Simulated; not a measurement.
# LaB2Ir3, PBE: a self-consistent calculation at fixed positions

Program: an electronic-structure code (development build), plane waves with its own PAW datasets. The cell is a crystal's, with a point defect. It was generated, and needn't be a real material.

## Input

Lengths are in Å, energies in eV and positions fractional. Keys for the starting density, mixing and convergence are left out.

```yaml
crystal:
  lattice:
    - [5.687806, -0.011616, -0.018869]
    - [-2.853962, 4.928347, -0.004384]
    - [-0.010607, -0.00897, 3.192542]
  atoms:
    - { symbol: La, position: [0.000739, 0.998832, 0.006012] }
    - { symbol: B, position: [0.51248, 0.012358, 0.525629] }
    - { symbol: Ir, position: [0.506775, 0.510147, 0.500079], spin: 1, spin_axis: [0.14401, -0.48431, -0.86296] }
    - { symbol: Ir, position: [0.025769, 0.513574, 0.489184], spin: 1, spin_axis: [-0.29891, 0.02226, -0.95402] }
    - { symbol: B, position: [0.331279, 0.683358, 0.97819] }
    - { symbol: Ir, position: [0.656321, 0.332976, 0.994336], spin: 1, spin_axis: [0.12497, -0.0861, -0.98842] }
kpoints:
  mp_grid: { grid: [4, 4, 6], shift: [0.0, 0.5, 0.5] }
magnetization:
  noncollinear: true
  spin_orbit: false
scf:
  occupations: { method: fermi_dirac }
hamiltonian:
  pseudopotentials: { kind: paw }
  xc: pbe
basis:
  ecutwfc: 420
```

## Result

- Free energy: -42365.1020 eV per cell, -7060.8503 eV per atom (its zero depends on the PAW datasets)
- Energy extrapolated to zero smearing: -42365.0292 eV per cell
- Valence electrons: 68
- k-points at the start of the run: 96
- Spin: spinor wavefunctions, with every site's spin moment under 0.01 μB

Electrons near each atom are the smooth valence density's integral over a sphere (radii in Å: La 1.40, B 1.15, Ir 1.40). The spheres may overlap, only waves up to 11 Å⁻¹ are summed, and the values aren't ionic charges.

| Atom | Electrons |
|---|---|
| La 1 | 8.32 |
| B 2 | 2.55 |
| Ir 3 | 16.55 |
| Ir 4 | 16.38 |
| B 5 | 2.79 |
| Ir 6 | 16.93 |

Long-wave Fourier components of the smooth valence density, as its integral over the cell times exp(-iG·r), in electrons:

| h k l | d, Å | Re | Im |
|---|---|---|---|
| 1 -1 0 | 4.934 | -2.36 | -9.27 |
| 0 1 0 | 4.922 | -25.7 | -7.97 |
| 1 0 0 | 4.916 | -3.80 | 8.00 |
| 0 0 1 | 3.192 | -6.00 | -0.05 |
| 1 -2 0 | 2.848 | 12.9 | -0.08 |
| 2 -1 0 | 2.844 | -3.36 | 3.68 |
| 1 1 0 | 2.837 | 13.1 | 2.13 |
| 1 0 -1 | 2.688 | -0.80 | 8.48 |
| 0 1 -1 | 2.685 | 14.7 | -8.29 |
| 1 -1 -1 | 2.684 | -0.57 | -7.99 |
| 1 -1 1 | 2.677 | -0.16 | -7.84 |
| 0 1 1 | 2.672 | 15.0 | -7.40 |
| 1 0 1 | 2.667 | -1.31 | 6.12 |
| 2 -2 0 | 2.467 | 14.2 | 4.55 |

This state isn't known to be the ground state.
